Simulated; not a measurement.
# Fe4Ge8Ni4, a composed functional: a self-consistent calculation at fixed positions

Program: an electronic-structure code (development build), plane waves with its own PAW datasets. The cell is a known structure type with other elements put in, at an estimated volume. It was generated, and needn't be a real material.

## Input

Lengths are in Å, energies in eV and positions fractional. Keys for the starting density, mixing and convergence are left out.

```yaml
crystal:
  lattice:
    - [0.0, 7.93482, 0.0]
    - [3.872343, 0.0, 0.0]
    - [1.936171, 3.96741, -7.408185]
  atoms:
    - { symbol: Fe, position: [0.70395, 0.20395, 0.5921] }
    - { symbol: Fe, position: [0.29605, 0.79605, 0.4079] }
    - { symbol: Fe, position: [0.26022, 0.0, 0.0] }
    - { symbol: Fe, position: [0.73978, 0.0, 0.0] }
    - { symbol: Ge, position: [0.35258, 0.19582, 0.60836] }
    - { symbol: Ge, position: [0.03906, 0.19582, 0.60836] }
    - { symbol: Ge, position: [0.64742, 0.80418, 0.39164] }
    - { symbol: Ge, position: [0.96094, 0.80418, 0.39164] }
    - { symbol: Ge, position: [0.92037, 0.42037, 0.15926] }
    - { symbol: Ge, position: [0.07963, 0.57963, 0.84074] }
    - { symbol: Ge, position: [0.57696, 0.57696, 0.84608] }
    - { symbol: Ge, position: [0.42304, 0.42304, 0.15392] }
    - { symbol: Ni, position: [0.60116, 0.35219, 0.29562] }
    - { symbol: Ni, position: [0.10322, 0.35219, 0.29562] }
    - { symbol: Ni, position: [0.39884, 0.64781, 0.70438] }
    - { symbol: Ni, position: [0.89678, 0.64781, 0.70438] }
kpoints:
  mp_grid: { grid: [3, 5, 3], shift: [0.0, 0.5, 0.0] }
magnetization:
  spin_polarized: false
scf:
  occupations: { method: fermi_dirac }
  lower_state_search: "off"
hamiltonian:
  pseudopotentials: { kind: paw }
  xc: { exchange: { rpw86: 0.77, pbe: 0.23 }, correlation: lyp }
basis:
  ecutwfc: 420
```

## Result

- Free energy: -75989.5504 eV per cell, -4749.3469 eV per atom (its zero depends on the PAW datasets)
- Energy extrapolated to zero smearing: -75989.2178 eV per cell
- Valence electrons: 248
- k-points at the start of the run: 16
- Spin: not polarised

Electrons near each atom are the smooth valence density's integral over a sphere (radii in Å: Fe 1.40, Ge 1.40, Ni 1.38). The spheres may overlap, only waves up to 11 Å⁻¹ are summed, and the values aren't ionic charges.

| Atom | Electrons |
|---|---|
| Fe 1 | 15.53 |
| Fe 2 | 15.53 |
| Fe 3 | 15.22 |
| Fe 4 | 15.22 |
| Ge 5 | 13.47 |
| Ge 6 | 13.47 |
| Ge 7 | 13.47 |
| Ge 8 | 13.47 |
| Ge 9 | 13.23 |
| Ge 10 | 13.23 |
| Ge 11 | 13.34 |
| Ge 12 | 13.34 |
| Ni 13 | 18.36 |
| Ni 14 | 18.36 |
| Ni 15 | 18.36 |
| Ni 16 | 18.36 |

Long-wave Fourier components of the smooth valence density, as its integral over the cell times exp(-iG·r), in electrons:

| h k l | d, Å | Re | Im |
|---|---|---|---|
| 0 0 1 | 7.408 | -26.0 | 0.00 |
| 1 0 0 | 6.995 | -1.44 | 0.00 |
| 1 0 1 | 6.995 | -1.44 | 0.00 |
| 1 0 2 | 4.193 | -3.42 | 0.00 |
| 1 0 -1 | 4.193 | -3.42 | 0.00 |
| 2 0 1 | 3.967 | -33.5 | 0.00 |
| 0 1 1 | 3.747 | -26.7 | 0.00 |
| 0 1 0 | 3.747 | -26.7 | 0.00 |
| 0 0 2 | 3.704 | -22.1 | 0.00 |
| 2 0 0 | 3.497 | 6.96 | 0.00 |
| 2 0 2 | 3.497 | 6.96 | 0.00 |
| 1 1 1 | 3.480 | -2.87 | 0.00 |
| 1 -1 0 | 3.480 | -2.87 | 0.00 |
| 1 1 2 | 3.150 | 1.61 | 0.00 |

This state isn't known to be the ground state.
